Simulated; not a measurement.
# Dy2Pt4, r2SCAN: a self-consistent calculation at fixed positions

Program: an electronic-structure code (development build), plane waves with its own PAW datasets. The cell is a known structure type with other elements put in, at an estimated volume. It was generated, and needn't be a real material.

## Input

Lengths are in Å, energies in eV and positions fractional. Keys for the starting density, mixing and convergence are left out.

```yaml
crystal:
  lattice:
    - [0.0, 3.789202, 3.789202]
    - [3.789202, 0.0, 3.789202]
    - [3.789202, 3.789202, 0.0]
  atoms:
    - { symbol: Dy, position: [0.0, 0.0, 0.0] }
    - { symbol: Dy, position: [0.25, 0.25, 0.25] }
    - { symbol: Pt, position: [0.625, 0.625, 0.625] }
    - { symbol: Pt, position: [0.125, 0.625, 0.625] }
    - { symbol: Pt, position: [0.625, 0.625, 0.125] }
    - { symbol: Pt, position: [0.625, 0.125, 0.625] }
kpoints:
  mp_grid: { grid: [4, 4, 4], shift: [0.0, 0.0, 0.0] }
magnetization:
  spin_polarized: false
scf:
  occupations: { method: fermi_dirac, width: 0.0602 }
  lower_state_search: "off"
hamiltonian:
  pseudopotentials: { kind: paw }
  xc: r2scan
basis:
  ecutwfc: 500
```

## Result

- Free energy: -71380.3408 eV per cell, -11896.7235 eV per atom (its zero depends on the PAW datasets)
- Energy extrapolated to zero smearing: -71380.1653 eV per cell
- Valence electrons: 112
- k-points at the start of the run: 8
- Spin: not polarised

Electrons near each atom are the smooth valence density's integral over a sphere (radii in Å: Dy 1.40, Pt 1.40). The spheres may overlap, only waves up to 11 Å⁻¹ are summed, and the values aren't ionic charges.

| Atom | Electrons |
|---|---|
| Dy 1 | 17.91 |
| Dy 2 | 17.91 |
| Pt 3 | 17.24 |
| Pt 4 | 17.24 |
| Pt 5 | 17.24 |
| Pt 6 | 17.24 |

Long-wave Fourier components of the smooth valence density, as its integral over the cell times exp(-iG·r), in electrons:

| h k l | d, Å | Re | Im |
|---|---|---|---|
| 0 0 1 | 4.375 | -4.31 | 4.31 |
| 0 1 0 | 4.375 | -4.31 | 4.31 |
| 1 0 0 | 4.375 | -4.31 | 4.31 |
| 1 1 1 | 4.375 | -4.31 | -4.31 |
| 0 1 -1 | 2.679 | 23.0 | 0.00 |
| 1 0 -1 | 2.679 | 23.0 | 0.00 |
| 1 1 2 | 2.679 | 23.0 | 0.00 |
| 1 2 1 | 2.679 | 23.0 | 0.00 |
| 1 -1 0 | 2.679 | 23.0 | 0.00 |
| 2 1 1 | 2.679 | 23.0 | 0.00 |
| 0 1 2 | 2.285 | 21.3 | 21.3 |
| 0 2 1 | 2.285 | 21.3 | 21.3 |
| 1 0 2 | 2.285 | 21.3 | 21.3 |
| 1 1 -1 | 2.285 | 21.3 | -21.3 |

A later search on this cell and these settings reached a state 103 meV per atom lower, so the state above isn't the ground state.
